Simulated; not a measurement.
# Sr2B4Ir3, r2SCAN: a self-consistent calculation at fixed positions

Program: an electronic-structure code (development build), plane waves with its own PAW datasets. The cell is a crystal's, with a point defect. It was generated, and needn't be a real material.

## Input

Lengths are in Å, energies in eV and positions fractional. Keys for the starting density, mixing and convergence are left out.

```yaml
crystal:
  lattice:
    - [-0.00311, 4.660982, 3.000596]
    - [-0.001585, -4.648648, 2.981352]
    - [5.309004, -0.007036, -2.99515]
  atoms:
    - { symbol: Sr, position: [0.997973, 0.007361, 0.001635] }
    - { symbol: Sr, position: [0.75373, 0.254823, 0.500977] }
    - { symbol: B, position: [0.314742, 0.66978, 0.995198] }
    - { symbol: B, position: [0.671394, 0.319035, 0.996562] }
    - { symbol: B, position: [0.421772, 0.559518, 0.496811] }
    - { symbol: B, position: [0.072392, 0.921268, 0.494306] }
    - { symbol: Ir, position: [0.366202, 0.367544, 0.737551] }
    - { symbol: Ir, position: [0.37027, 0.871211, 0.758235] }
    - { symbol: Ir, position: [0.113502, 0.617207, 0.239895] }
kpoints:
  mp_grid: { grid: [4, 4, 4], shift: [0.0, 0.0, 0.5] }
magnetization:
  spin_polarized: false
scf:
  occupations: { method: fermi_dirac }
  lower_state_search: "off"
hamiltonian:
  pseudopotentials: { kind: paw }
  xc: r2scan
basis:
  ecutwfc: 500
```

## Result

- Free energy: -43585.9836 eV per cell, -4842.8871 eV per atom (its zero depends on the PAW datasets)
- Energy extrapolated to zero smearing: -43585.9319 eV per cell
- Valence electrons: 83
- k-points at the start of the run: 32
- Spin: not polarised

Electrons near each atom are the smooth valence density's integral over a sphere (radii in Å: Sr 1.40, B 1.15, Ir 1.40). The spheres may overlap, only waves up to 11 Å⁻¹ are summed, and the values aren't ionic charges.

| Atom | Electrons |
|---|---|
| Sr 1 | 8.14 |
| Sr 2 | 8.10 |
| B 3 | 2.99 |
| B 4 | 2.96 |
| B 5 | 2.90 |
| B 6 | 2.94 |
| Ir 7 | 16.45 |
| Ir 8 | 16.48 |
| Ir 9 | 16.40 |

Long-wave Fourier components of the smooth valence density, as its integral over the cell times exp(-iG·r), in electrons:

| h k l | d, Å | Re | Im |
|---|---|---|---|
| 0 0 1 | 5.307 | 0.61 | 14.1 |
| 1 -1 0 | 4.655 | -13.4 | -0.06 |
| 1 0 -1 | 4.557 | -5.19 | 23.1 |
| 1 0 0 | 4.552 | -2.79 | -23.5 |
| 0 1 -1 | 4.542 | -3.55 | -3.54 |
| 0 1 0 | 4.538 | -5.20 | 3.42 |
| 1 -1 -1 | 3.500 | 4.83 | -10.7 |
| 1 -1 1 | 3.499 | 4.17 | 11.5 |
| 1 1 -1 | 2.991 | -9.80 | -1.27 |
| 1 0 -2 | 2.898 | 10.2 | 24.3 |
| 0 1 -2 | 2.894 | 11.2 | -12.5 |
| 1 0 1 | 2.894 | 11.6 | -23.8 |
| 0 1 1 | 2.891 | 10.6 | 11.8 |
| 2 -1 -1 | 2.671 | 0.86 | 0.78 |

This state isn't known to be the ground state.
